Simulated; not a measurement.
# SnB2F5Zn, a composed functional: a self-consistent calculation at fixed positions

Program: an electronic-structure code (development build), plane waves with its own PAW datasets. The cell is a crystal's, with a point defect. It was generated, and needn't be a real material.

## Input

Lengths are in Å, energies in eV and positions fractional. Keys for the starting density, mixing and convergence are left out.

```yaml
crystal:
  lattice:
    - [2.470146, 4.32378, 0.095395]
    - [-2.489463, 4.334933, 0.079448]
    - [-2.466163, 1.555421, 5.12911]
  atoms:
    - { symbol: Sn, position: [0.510978, 0.022224, 0.498792] }
    - { symbol: B, position: [0.258277, 0.476388, 0.816438] }
    - { symbol: B, position: [0.719853, 0.537108, 0.183486] }
    - { symbol: F, position: [0.542221, 0.235571, 0.75587] }
    - { symbol: F, position: [0.220676, 0.807403, 0.72205] }
    - { symbol: F, position: [0.958907, 0.512648, 0.741567] }
    - { symbol: F, position: [0.461502, 0.774104, 0.267124] }
    - { symbol: F, position: [0.044398, 0.483149, 0.276126] }
    - { symbol: Zn, position: [0.010047, 0.999431, 0.999824] }
kpoints:
  mp_grid: { grid: [4, 5, 4], shift: [0.5, 0.0, 0.5] }
magnetization:
  spin_polarized: false
scf:
  occupations: { method: fermi_dirac }
  lower_state_search: "off"
hamiltonian:
  pseudopotentials: { kind: paw }
  xc: { exchange: rpw86, correlation: lyp }
total_charge: -1
basis:
  ecutwfc: 420
```

## Result

- Free energy: -13801.1876 eV per cell, -1533.4653 eV per atom (its zero depends on the PAW datasets)
- Energy extrapolated to zero smearing: -13801.1346 eV per cell
- Valence electrons: 68
- k-points at the start of the run: 40
- Spin: not polarised

Electrons near each atom are the smooth valence density's integral over a sphere (radii in Å: Sn 1.40, B 1.15, F 0.96, Zn 1.40). The spheres may overlap, only waves up to 11 Å⁻¹ are summed, and the values aren't ionic charges.

| Atom | Electrons |
|---|---|
| Sn 1 | 12.38 |
| B 2 | 4.61 |
| B 3 | 3.27 |
| F 4 | 6.84 |
| F 5 | 6.89 |
| F 6 | 6.87 |
| F 7 | 6.82 |
| F 8 | 6.82 |
| Zn 9 | 11.28 |

Long-wave Fourier components of the smooth valence density, as its integral over the cell times exp(-iG·r), in electrons:

| h k l | d, Å | Re | Im |
|---|---|---|---|
| 0 0 1 | 5.105 | -1.62 | 6.05 |
| 0 1 1 | 4.166 | 4.68 | 1.31 |
| 1 0 0 | 4.163 | 0.10 | -5.73 |
| 1 1 0 | 4.120 | -4.70 | 0.32 |
| 1 1 1 | 3.835 | 7.40 | 4.36 |
| 0 1 0 | 3.733 | 7.28 | 3.90 |
| 1 0 -1 | 3.704 | 14.9 | -1.34 |
| 1 0 1 | 2.896 | 16.8 | 1.33 |
| 0 1 2 | 2.884 | 25.9 | -6.89 |
| 1 1 -1 | 2.810 | 25.1 | -6.50 |
| 0 0 2 | 2.552 | -9.93 | 0.84 |
| 1 1 2 | 2.550 | 2.85 | -0.87 |
| 1 2 1 | 2.498 | 9.15 | -0.73 |
| 2 1 0 | 2.488 | 3.58 | -7.01 |

This state isn't known to be the ground state.
